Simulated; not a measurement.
# Li2InSiRh4, r2SCAN: a self-consistent calculation at fixed positions

Program: an electronic-structure code (development build), plane waves with its own PAW datasets. The cell is a known structure type with other elements put in, at an estimated volume. It was generated, and needn't be a real material.

## Input

Lengths are in Å, energies in eV and positions fractional. Keys for the starting density, mixing and convergence are left out.

```yaml
crystal:
  lattice:
    - [-2.92342235, 2.92342235, 3.49866906]
    - [2.92342235, -2.92342235, 3.49866906]
    - [2.92342235, 2.92342235, -3.49866906]
  atoms:
    - { symbol: Li, position: [0.75, 0.25, 0.5] }
    - { symbol: Li, position: [0.25, 0.75, 0.5] }
    - { symbol: In, position: [0.5, 0.5, 0.0] }
    - { symbol: Si, position: [0.0, 0.0, 0.0] }
    - { symbol: Rh, position: [0.34781, 0.34781, 0.38182] }
    - { symbol: Rh, position: [0.65219, 0.03401, 0.0] }
    - { symbol: Rh, position: [0.96599, 0.96599, 0.61818] }
    - { symbol: Rh, position: [0.03401, 0.65219, 0.0] }
kpoints:
  mp_grid: { grid: [4, 4, 4], shift: [0.0, 0.0, 0.0] }
magnetization:
  spin_polarized: false
scf:
  occupations: { method: gaussian, width: 0.0472 }
  lower_state_search: "off"
hamiltonian:
  pseudopotentials: { kind: paw }
  xc: r2scan
basis:
  ecutwfc: 500
```

## Result

- Free energy: -32317.4761 eV per cell, -4039.6845 eV per atom (its zero depends on the PAW datasets)
- Energy extrapolated to zero smearing: -32317.4751 eV per cell
- Valence electrons: 91
- k-points at the start of the run: 13
- Spin: not polarised

Electrons near each atom are the smooth valence density's integral over a sphere (radii in Å: Li 1.40, In 1.40, Si 1.40, Rh 1.40). The spheres may overlap, only waves up to 11 Å⁻¹ are summed, and the values aren't ionic charges.

| Atom | Electrons |
|---|---|
| Li 1 | 3.86 |
| Li 2 | 3.86 |
| In 3 | 11.54 |
| Si 4 | 7.65 |
| Rh 5 | 16.62 |
| Rh 6 | 16.62 |
| Rh 7 | 16.62 |
| Rh 8 | 16.62 |

Long-wave Fourier components of the smooth valence density, as its integral over the cell times exp(-iG·r), in electrons:

| h k l | d, Å | Re | Im |
|---|---|---|---|
| 0 1 0 | 4.487 | 3.52 | 0.00 |
| 0 1 -1 | 4.487 | 3.52 | 0.00 |
| 1 0 0 | 4.487 | 3.52 | 0.00 |
| 1 0 -1 | 4.487 | 3.52 | 0.00 |
| 1 -1 0 | 4.134 | 14.1 | 0.00 |
| 0 0 1 | 4.134 | 14.1 | 0.00 |
| 1 1 -1 | 3.499 | -12.7 | 0.00 |
| 1 -1 -1 | 2.923 | -18.8 | 0.00 |
| 1 -1 1 | 2.923 | -18.8 | 0.00 |
| 0 2 -1 | 2.671 | 9.07 | -31.0 |
| 1 1 0 | 2.671 | 9.07 | 31.0 |
| 2 0 -1 | 2.671 | 9.07 | -31.0 |
| 1 1 -2 | 2.671 | 9.07 | 31.0 |
| 0 1 1 | 2.449 | -10.9 | 18.7 |

This state isn't known to be the ground state.
